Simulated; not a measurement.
# Hg2Se4SnF, PBE: a self-consistent calculation at fixed positions

Program: an electronic-structure code (development build), plane waves with its own PAW datasets. The cell is a crystal's, with a point defect. It was generated, and needn't be a real material.

## Input

Lengths are in Å, energies in eV and positions fractional. Keys for the starting density, mixing and convergence are left out.

```yaml
crystal:
  lattice:
    - [-0.073848, 5.991678, 0.038071]
    - [6.17581, -0.073848, -0.084298]
    - [3.135301, 2.920834, -5.923074]
  atoms:
    - { symbol: Hg, position: [0.497661, 0.519232, 0.003807] }
    - { symbol: Hg, position: [0.250838, 0.73912, 0.48801] }
    - { symbol: Se, position: [0.860564, 0.316885, 0.779075] }
    - { symbol: Se, position: [0.677629, 0.628563, 0.230284] }
    - { symbol: Se, position: [0.360862, 0.933035, 0.754114] }
    - { symbol: Se, position: [0.08859, 0.095592, 0.248312] }
    - { symbol: Sn, position: [0.740375, 0.24766, 0.525664] }
    - { symbol: F, position: [0.464321, 0.913025, 0.036721] }
kpoints:
  mp_grid: { grid: [4, 4, 3], shift: [0.0, 0.0, 0.0] }
magnetization:
  spin_polarized: false
scf:
  occupations: { method: fermi_dirac }
  lower_state_search: "off"
hamiltonian:
  pseudopotentials: { kind: paw }
  xc: pbe
basis:
  ecutwfc: 420
```

## Result

- Free energy: -56334.7253 eV per cell, -7041.8407 eV per atom (its zero depends on the PAW datasets)
- Energy extrapolated to zero smearing: -56334.6537 eV per cell
- Valence electrons: 125
- k-points at the start of the run: 26
- Spin: not polarised

Electrons near each atom are the smooth valence density's integral over a sphere (radii in Å: Hg 1.40, Se 1.40, Sn 1.40, F 0.96). The spheres may overlap, only waves up to 11 Å⁻¹ are summed, and the values aren't ionic charges.

| Atom | Electrons |
|---|---|
| Hg 1 | 18.49 |
| Hg 2 | 18.47 |
| Se 3 | 14.96 |
| Se 4 | 14.94 |
| Se 5 | 14.94 |
| Se 6 | 14.82 |
| Sn 7 | 12.41 |
| F 8 | 6.63 |

Long-wave Fourier components of the smooth valence density, as its integral over the cell times exp(-iG·r), in electrons:

| h k l | d, Å | Re | Im |
|---|---|---|---|
| 0 0 1 | 5.898 | -0.23 | -1.54 |
| 0 1 1 | 5.532 | 0.69 | 3.08 |
| 0 1 0 | 5.408 | -3.34 | 6.13 |
| 1 0 0 | 5.368 | -18.3 | -2.13 |
| 1 0 1 | 5.314 | -19.8 | 3.06 |
| 1 -1 0 | 4.351 | -15.1 | -0.81 |
| 1 1 1 | 4.248 | -15.0 | -9.16 |
| 1 -1 -1 | 3.550 | 31.2 | 47.9 |
| 1 1 2 | 3.464 | 29.5 | 42.4 |
| 1 -1 1 | 3.455 | 29.8 | -41.2 |
| 1 1 0 | 3.430 | 34.9 | -47.6 |
| 0 1 2 | 3.359 | -15.6 | 11.8 |
| 1 0 -1 | 3.306 | -19.2 | 9.30 |
| 0 1 -1 | 3.275 | -19.6 | -4.63 |

This state isn't known to be the ground state.
